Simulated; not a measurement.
# Se2Mo, r2SCAN with spin-orbit coupling: a self-consistent calculation at fixed positions

Program: an electronic-structure code (development build), plane waves with its own PAW datasets. The cell is strained, with displaced atoms. It was generated, and needn't be a real material.

## Input

Lengths are in Å, energies in eV and positions fractional. Keys for the starting density, mixing and convergence are left out.

```yaml
crystal:
  lattice:
    - [3.317254, 0.03058, -0.051845]
    - [-1.632144, 2.822834, 0.033747]
    - [-1.7516, 0.948492, 6.49245]
  atoms:
    - { symbol: Se, position: [0.685574, 0.19726, 0.278786] }
    - { symbol: Mo, position: [0.30258, 0.64905, 0.996373] }
    - { symbol: Se, position: [0.56349, 0.436891, 0.72076] }
kpoints:
  mp_grid: { grid: [6, 6, 3], shift: [0.0, 0.5, 0.5] }
magnetization:
  noncollinear: true
  spin_orbit: true
scf:
  occupations: { method: fermi_dirac }
hamiltonian:
  pseudopotentials: { kind: paw_fr }
  xc: r2scan
basis:
  ecutwfc: 500
```

## Result

- Free energy: -15913.2951 eV per cell, -5304.4317 eV per atom (its zero depends on the PAW datasets)
- Energy extrapolated to zero smearing: -15913.2944 eV per cell
- Valence electrons: 46
- k-points at the start of the run: 54
- Spin: spinor wavefunctions, with every site's spin moment under 0.01 μB

Electrons near each atom are the smooth valence density's integral over a sphere (radii in Å: Se 1.40, Mo 1.40). The spheres may overlap, only waves up to 11 Å⁻¹ are summed, and the values aren't ionic charges.

| Atom | Electrons |
|---|---|
| Se 1 | 15.06 |
| Mo 2 | 12.57 |
| Se 3 | 15.09 |

Long-wave Fourier components of the smooth valence density, as the integral over the cell of the density times exp(-iG·r), in electrons:

| h k l | d, Å | Re | Im |
|---|---|---|---|
| 0 0 1 | 6.462 | 6.81 | 0.27 |
| 0 0 2 | 3.231 | -13.1 | 0.32 |
| 1 0 0 | 2.845 | -16.2 | 6.88 |
| 1 -1 -1 | 2.822 | -9.98 | -9.95 |
| 0 1 0 | 2.805 | -10.4 | -8.12 |
| 1 0 -1 | 2.785 | -5.37 | -3.69 |
| 0 1 1 | 2.728 | -8.67 | -4.61 |
| 1 -1 0 | 2.704 | -6.86 | -2.39 |
| 1 -1 -2 | 2.483 | 1.64 | 17.9 |
| 1 0 1 | 2.454 | 5.35 | -12.7 |
| 0 1 -1 | 2.442 | 2.80 | 18.6 |
| 1 0 -2 | 2.343 | 10.7 | -18.0 |
| 0 1 2 | 2.296 | 3.29 | 19.2 |
| 1 -1 1 | 2.259 | 2.88 | 20.1 |

This state isn't known to be the ground state.
